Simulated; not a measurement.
# BaYFe4O8, r2SCAN: a self-consistent calculation at fixed positions

Program: an electronic-structure code (development build), plane waves with its own PAW datasets. The cell is disordered. It was generated, and needn't be a real material.

## Input

Lengths are in Å, energies in eV and positions fractional. Keys for the starting density, mixing and convergence are left out.

```yaml
crystal:
  lattice:
    - [7.31216, -0.950456, -0.56673]
    - [-1.377756, 5.354909, -0.165575]
    - [-0.350498, 0.507577, 5.204923]
  atoms:
    - { symbol: Ba, position: [0.812418, 0.963642, 0.113809] }
    - { symbol: "Y", position: [0.280867, 0.15596, 0.492295] }
    - { symbol: Fe, position: [0.692562, 0.190999, 0.544657] }
    - { symbol: Fe, position: [0.965262, 0.645828, 0.559594] }
    - { symbol: Fe, position: [0.451542, 0.738286, 0.695944] }
    - { symbol: Fe, position: [0.01254, 0.564769, 0.058498] }
    - { symbol: O, position: [0.118502, 0.389123, 0.732394] }
    - { symbol: O, position: [0.678963, 0.435713, 0.160812] }
    - { symbol: O, position: [0.229694, 0.377306, 0.053518] }
    - { symbol: O, position: [0.404311, 0.227805, 0.058393] }
    - { symbol: O, position: [0.588731, 0.23911, 0.887748] }
    - { symbol: O, position: [0.708055, 0.564987, 0.782082] }
    - { symbol: O, position: [0.092393, 0.94126, 0.858947] }
    - { symbol: O, position: [0.266479, 0.598099, 0.338203] }
kpoints:
  mp_grid: { grid: [3, 4, 4], shift: [0.5, 0.5, 0.0] }
magnetization:
  spin_polarized: false
scf:
  occupations: { method: fermi_dirac }
  lower_state_search: "off"
hamiltonian:
  pseudopotentials: { kind: paw }
  xc: r2scan
basis:
  ecutwfc: 500
```

## Result

- Free energy: -32286.5537 eV per cell, -2306.1824 eV per atom (its zero depends on the PAW datasets)
- Energy extrapolated to zero smearing: -32286.1880 eV per cell
- Valence electrons: 133
- k-points at the start of the run: 24
- Spin: not polarised

Electrons near each atom are the smooth valence density's integral over a sphere (radii in Å: Ba 1.40, Y 1.40, Fe 1.40, O 0.95). The spheres may overlap, only waves up to 11 Å⁻¹ are summed, and the values aren't ionic charges.

| Atom | Electrons |
|---|---|
| Ba 1 | 7.44 |
| Y 2 | 8.68 |
| Fe 3 | 15.31 |
| Fe 4 | 15.35 |
| Fe 5 | 15.10 |
| Fe 6 | 15.28 |
| O 7 | 5.46 |
| O 8 | 5.43 |
| O 9 | 5.43 |
| O 10 | 5.43 |
| O 11 | 5.49 |
| O 12 | 5.46 |
| O 13 | 5.51 |
| O 14 | 5.48 |

Long-wave Fourier components of the smooth valence density, as its integral over the cell times exp(-iG·r), in electrons:

| h k l | d, Å | Re | Im |
|---|---|---|---|
| 1 0 0 | 6.813 | 6.76 | 1.86 |
| 0 0 1 | 5.177 | -3.13 | 18.0 |
| 0 1 0 | 5.141 | -22.5 | -0.26 |
| 1 -1 0 | 5.080 | -21.0 | -12.7 |
| 1 0 -1 | 4.419 | 8.96 | 3.91 |
| 1 -1 -1 | 3.878 | 14.1 | 1.06 |
| 1 0 1 | 3.877 | 3.91 | -12.0 |
| 0 1 1 | 3.696 | -16.9 | -0.87 |
| 0 1 -1 | 3.602 | 0.97 | -6.13 |
| 1 1 0 | 3.535 | -10.3 | 18.1 |
| 2 -1 0 | 3.476 | 7.46 | -28.0 |
| 1 -1 1 | 3.417 | 7.79 | -5.14 |
| 2 0 0 | 3.406 | 5.32 | -7.79 |
| 2 -1 -1 | 3.119 | -23.7 | 13.5 |

This state isn't known to be the ground state.
